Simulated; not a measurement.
# Cr8As6, PBE: a self-consistent calculation at fixed positions

Program: an electronic-structure code (development build), plane waves with its own PAW datasets. The cell is strained, with displaced atoms. It was generated, and needn't be a real material.

## Input

Lengths are in Å, energies in eV and positions fractional. Keys for the starting density, mixing and convergence are left out.

```yaml
crystal:
  lattice:
    - [-0.001346, 3.560892, 0.016564]
    - [6.732626, -1.782948, -0.050604]
    - [2.066743, -0.043266, -9.222942]
  atoms:
    - { symbol: Cr, position: [0.689875, 0.288521, 0.587886] }
    - { symbol: As, position: [0.83906, 0.641648, 0.65612] }
    - { symbol: Cr, position: [0.459559, 0.908422, 0.714768] }
    - { symbol: As, position: [0.3086, 0.69133, 0.990119] }
    - { symbol: Cr, position: [0.015168, 0.029002, 0.509639] }
    - { symbol: Cr, position: [0.647787, 0.147109, 0.278454] }
    - { symbol: As, position: [0.700335, 0.320713, 0.979699] }
    - { symbol: Cr, position: [0.323459, 0.711605, 0.423264] }
    - { symbol: As, position: [0.888017, 0.876269, 0.275126] }
    - { symbol: As, position: [0.195908, 0.377595, 0.354048] }
    - { symbol: As, position: [0.129874, 0.17041, 0.736573] }
    - { symbol: Cr, position: [0.010378, 0.01793, 0.977694] }
    - { symbol: Cr, position: [0.237096, 0.468266, 0.808793] }
    - { symbol: Cr, position: [0.79442, 0.558033, 0.175656] }
kpoints:
  mp_grid: { grid: [5, 3, 2], shift: [0.5, 0.5, 0.0] }
magnetization:
  spin_polarized: false
scf:
  occupations: { method: fermi_dirac }
  lower_state_search: "off"
hamiltonian:
  pseudopotentials: { kind: paw }
  xc: pbe
basis:
  ecutwfc: 420
```

## Result

- Free energy: -56155.4308 eV per cell, -4011.1022 eV per atom (its zero depends on the PAW datasets)
- Energy extrapolated to zero smearing: -56155.0219 eV per cell
- Valence electrons: 202
- k-points at the start of the run: 16
- Spin: not polarised

Electrons near each atom are the smooth valence density's integral over a sphere (radii in Å: Cr 1.40, As 1.40). The spheres may overlap, only waves up to 11 Å⁻¹ are summed, and the values aren't ionic charges.

| Atom | Electrons |
|---|---|
| Cr 1 | 13.65 |
| As 2 | 14.34 |
| Cr 3 | 13.42 |
| As 4 | 14.16 |
| Cr 5 | 13.54 |
| Cr 6 | 13.45 |
| As 7 | 14.17 |
| Cr 8 | 13.40 |
| As 9 | 14.50 |
| As 10 | 14.39 |
| As 11 | 14.88 |
| Cr 12 | 13.21 |
| Cr 13 | 13.86 |
| Cr 14 | 13.42 |

Long-wave Fourier components of the smooth valence density, as its integral over the cell times exp(-iG·r), in electrons:

| h k l | d, Å | Re | Im |
|---|---|---|---|
| 0 0 1 | 9.210 | -9.39 | 7.26 |
| 0 1 0 | 6.560 | 0.20 | -5.85 |
| 0 1 1 | 6.021 | -2.29 | 2.43 |
| 0 1 -1 | 4.852 | -17.2 | 0.97 |
| 0 0 2 | 4.605 | -10.0 | 5.52 |
| 0 1 2 | 4.244 | 6.04 | 1.65 |
| 1 0 0 | 3.438 | 17.7 | 2.24 |
| 1 -1 0 | 3.435 | -0.17 | 6.78 |
| 0 1 -2 | 3.424 | -4.42 | 1.87 |
| 0 2 1 | 3.336 | 13.1 | -0.25 |
| 1 -1 -1 | 3.293 | -2.34 | -3.15 |
| 0 2 0 | 3.280 | -2.78 | -6.02 |
| 1 0 1 | 3.275 | 15.1 | -1.71 |
| 1 0 -1 | 3.169 | -19.7 | 3.46 |

This state isn't known to be the ground state.
